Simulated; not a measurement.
# Cr4O6, PBE: a self-consistent calculation at fixed positions

Program: an electronic-structure code (development build), plane waves with its own PAW datasets. The cell is strained, with displaced atoms. It was generated, and needn't be a real material.

## Input

Lengths are in Å, energies in eV and positions fractional. Keys for the starting density, mixing and convergence are left out.

```yaml
crystal:
  lattice:
    - [4.889402, 0.043301, 0.041246]
    - [-2.394482, 1.493009, 4.58834]
    - [2.407201, -4.378697, -0.024716]
  atoms:
    - { symbol: Cr, position: [0.33439, 0.055195, 0.36448] }
    - { symbol: Cr, position: [0.152694, 0.44886, 0.13321] }
    - { symbol: Cr, position: [0.655546, 0.956683, 0.665323] }
    - { symbol: Cr, position: [0.861199, 0.5484, 0.850609] }
    - { symbol: O, position: [0.538702, 0.738229, 0.272326] }
    - { symbol: O, position: [0.252879, 0.747747, 0.938064] }
    - { symbol: O, position: [0.952137, 0.751265, 0.542756] }
    - { symbol: O, position: [0.457388, 0.242447, 0.738198] }
    - { symbol: O, position: [0.751525, 0.237308, 0.039091] }
    - { symbol: O, position: [0.040536, 0.249326, 0.460136] }
kpoints:
  mp_grid: { grid: [4, 4, 4], shift: [0.0, 0.5, 0.5] }
magnetization:
  spin_polarized: false
scf:
  occupations: { method: fermi_dirac, width: 0.0797 }
  lower_state_search: "off"
hamiltonian:
  pseudopotentials: { kind: paw }
  xc: pbe
basis:
  ecutwfc: 420
```

## Result

- Free energy: -16915.6350 eV per cell, -1691.5635 eV per atom (its zero depends on the PAW datasets)
- Energy extrapolated to zero smearing: -16915.4430 eV per cell
- Valence electrons: 92
- k-points at the start of the run: 32
- Spin: not polarised

Electrons near each atom are the smooth valence density's integral over a sphere (radii in Å: Cr 1.40, O 0.95). The spheres may overlap, only waves up to 11 Å⁻¹ are summed, and the values aren't ionic charges.

| Atom | Electrons |
|---|---|
| Cr 1 | 14.04 |
| Cr 2 | 13.94 |
| Cr 3 | 14.39 |
| Cr 4 | 14.04 |
| O 5 | 5.69 |
| O 6 | 5.73 |
| O 7 | 5.72 |
| O 8 | 5.75 |
| O 9 | 5.74 |
| O 10 | 5.74 |

Long-wave Fourier components of the smooth valence density, as its integral over the cell times exp(-iG·r), in electrons:

| h k l | d, Å | Re | Im |
|---|---|---|---|
| 0 1 0 | 4.593 | 0.26 | -0.97 |
| 0 0 1 | 4.166 | -0.27 | 2.73 |
| 1 0 0 | 4.138 | 1.57 | -0.85 |
| 1 -1 1 | 4.050 | -2.99 | -0.56 |
| 0 1 -1 | 3.743 | -18.1 | -1.05 |
| 1 0 1 | 3.619 | -15.7 | 0.44 |
| 1 -1 0 | 3.611 | -16.5 | 0.56 |
| 1 1 0 | 2.722 | -23.5 | 0.66 |
| 0 1 1 | 2.685 | -24.4 | 0.93 |
| 1 -2 1 | 2.668 | -25.3 | 0.66 |
| 1 0 -1 | 2.534 | 22.3 | 0.45 |
| 1 -1 2 | 2.496 | 20.8 | -1.23 |
| 2 -1 1 | 2.444 | 20.8 | -0.28 |
| 0 2 -1 | 2.357 | 2.09 | 0.02 |

This state isn't known to be the ground state.
